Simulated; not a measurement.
# Bi2Zr2I8, a composed functional: a self-consistent calculation at fixed positions

Program: an electronic-structure code (development build), plane waves with its own PAW datasets. The cell is a known structure type with other elements put in, at an estimated volume. It was generated, and needn't be a real material.

## Input

Lengths are in Å, energies in eV and positions fractional. Keys for the starting density, mixing and convergence are left out.

```yaml
crystal:
  lattice:
    - [0.0, 7.245935, 0.0]
    - [7.245935, 0.0, 0.0]
    - [3.622967, 3.622967, -7.735968]
  atoms:
    - { symbol: Bi, position: [0.0, 0.0, 0.0] }
    - { symbol: Bi, position: [0.75, 0.25, 0.5] }
    - { symbol: Zr, position: [0.5, 0.5, 0.0] }
    - { symbol: Zr, position: [0.25, 0.75, 0.5] }
    - { symbol: I, position: [0.323, 0.397, 0.658] }
    - { symbol: I, position: [0.147, 0.269, 0.158] }
    - { symbol: I, position: [0.019, 0.945, 0.658] }
    - { symbol: I, position: [0.695, 0.573, 0.158] }
    - { symbol: I, position: [0.427, 0.853, 0.842] }
    - { symbol: I, position: [0.603, 0.981, 0.342] }
    - { symbol: I, position: [0.731, 0.305, 0.842] }
    - { symbol: I, position: [0.055, 0.677, 0.342] }
kpoints:
  mp_grid: { grid: [3, 3, 3], shift: [0.0, 0.0, 0.0] }
magnetization:
  spin_polarized: false
scf:
  occupations: { method: fermi_dirac }
  lower_state_search: "off"
hamiltonian:
  pseudopotentials: { kind: paw }
  xc: { exchange: { rpbe: 0.3, pbe: 0.7 }, correlation: pbe }
basis:
  ecutwfc: 420
```

## Result

- Free energy: -93300.0439 eV per cell, -7775.0037 eV per atom (its zero depends on the PAW datasets)
- Energy extrapolated to zero smearing: -93299.8667 eV per cell
- Valence electrons: 190
- k-points at the start of the run: 6
- Spin: not polarised

Electrons near each atom are the smooth valence density's integral over a sphere (radii in Å: Bi 1.40, Zr 1.40, I 1.40). The spheres may overlap, only waves up to 11 Å⁻¹ are summed, and the values aren't ionic charges.

| Atom | Electrons |
|---|---|
| Bi 1 | 12.74 |
| Bi 2 | 12.74 |
| Zr 3 | 10.39 |
| Zr 4 | 10.39 |
| I 5 | 15.20 |
| I 6 | 15.20 |
| I 7 | 15.20 |
| I 8 | 15.20 |
| I 9 | 15.20 |
| I 10 | 15.20 |
| I 11 | 15.20 |
| I 12 | 15.20 |

Long-wave Fourier components of the smooth valence density, as its integral over the cell times exp(-iG·r), in electrons:

| h k l | d, Å | Re | Im |
|---|---|---|---|
| 0 1 0 | 6.562 | 1.82 | -1.82 |
| 0 1 1 | 6.562 | 1.82 | 1.82 |
| 1 0 0 | 6.562 | 1.82 | 1.82 |
| 1 0 1 | 6.562 | 1.82 | -1.82 |
| 1 -1 1 | 4.272 | 32.5 | 0.00 |
| 1 -1 -1 | 4.272 | 32.5 | 0.00 |
| 1 1 0 | 4.272 | 32.5 | 0.00 |
| 1 1 2 | 4.272 | 32.5 | 0.00 |
| 0 1 2 | 4.202 | -16.9 | 16.9 |
| 0 1 -1 | 4.202 | -16.9 | -16.9 |
| 1 0 2 | 4.202 | -16.9 | -16.9 |
| 1 0 -1 | 4.202 | -16.9 | 16.9 |
| 0 0 2 | 3.868 | -4.07 | 0.00 |
| 0 2 1 | 3.623 | -27.0 | 0.00 |

This state isn't known to be the ground state.
